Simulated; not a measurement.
# TiRb2Cl6, a composed functional: a self-consistent calculation at fixed positions

Program: an electronic-structure code (development build), plane waves with its own PAW datasets. The cell is strained, with displaced atoms. It was generated, and needn't be a real material.

## Input

Lengths are in Å, energies in eV and positions fractional. Keys for the starting density, mixing and convergence are left out.

```yaml
crystal:
  lattice:
    - [0.081275, 4.915158, 4.923598]
    - [4.981777, 0.073226, 4.931648]
    - [5.0548, 4.99623, 0.000203]
  atoms:
    - { symbol: Ti, position: [0.01872, 0.989226, 0.001065] }
    - { symbol: Rb, position: [0.248343, 0.250639, 0.254561] }
    - { symbol: Rb, position: [0.746767, 0.762397, 0.754992] }
    - { symbol: Cl, position: [0.764658, 0.237246, 0.24601] }
    - { symbol: Cl, position: [0.249326, 0.764598, 0.215602] }
    - { symbol: Cl, position: [0.23484, 0.767936, 0.758981] }
    - { symbol: Cl, position: [0.777652, 0.226174, 0.764962] }
    - { symbol: Cl, position: [0.238335, 0.239684, 0.762155] }
    - { symbol: Cl, position: [0.761725, 0.769307, 0.23655] }
kpoints:
  mp_grid: { grid: [3, 3, 3], shift: [0.0, 0.0, 0.5] }
magnetization:
  spin_polarized: false
scf:
  occupations: { method: fermi_dirac }
  lower_state_search: "off"
hamiltonian:
  pseudopotentials: { kind: paw }
  xc: { exchange: { pbe: 0.17, slater: 0.83 }, correlation: pbe }
basis:
  ecutwfc: 420
```

## Result

- Free energy: -14970.0491 eV per cell, -1663.3388 eV per atom (its zero depends on the PAW datasets)
- Energy extrapolated to zero smearing: -14970.0491 eV per cell
- Valence electrons: 72
- k-points at the start of the run: 14
- Spin: not polarised

Electrons near each atom are the smooth valence density's integral over a sphere (radii in Å: Ti 1.40, Rb 1.40, Cl 1.28). The spheres may overlap, only waves up to 11 Å⁻¹ are summed, and the values aren't ionic charges.

| Atom | Electrons |
|---|---|
| Ti 1 | 11.25 |
| Rb 2 | 7.42 |
| Rb 3 | 7.43 |
| Cl 4 | 6.15 |
| Cl 5 | 6.22 |
| Cl 6 | 6.18 |
| Cl 7 | 6.18 |
| Cl 8 | 6.18 |
| Cl 9 | 6.17 |

Long-wave Fourier components of the smooth valence density, as its integral over the cell times exp(-iG·r), in electrons:

| h k l | d, Å | Re | Im |
|---|---|---|---|
| 1 1 1 | 5.764 | 12.5 | -0.53 |
| 0 0 1 | 5.764 | 13.3 | 0.06 |
| 0 1 0 | 5.652 | 14.1 | 0.55 |
| 1 0 0 | 5.640 | 12.8 | -1.14 |
| 0 1 1 | 4.976 | 7.60 | 2.58 |
| 1 1 0 | 4.928 | 7.67 | -0.61 |
| 1 0 1 | 4.917 | 7.83 | -0.87 |
| 1 1 2 | 3.553 | 9.81 | -1.69 |
| 1 2 1 | 3.504 | 9.55 | 0.26 |
| 1 0 -1 | 3.498 | 9.38 | -1.77 |
| 0 1 -1 | 3.483 | 9.80 | 1.01 |
| 2 1 1 | 3.478 | 9.54 | -1.18 |
| 1 -1 0 | 3.444 | 9.53 | 0.08 |
| 1 2 2 | 3.022 | 8.27 | 0.14 |

This state isn't known to be the ground state.
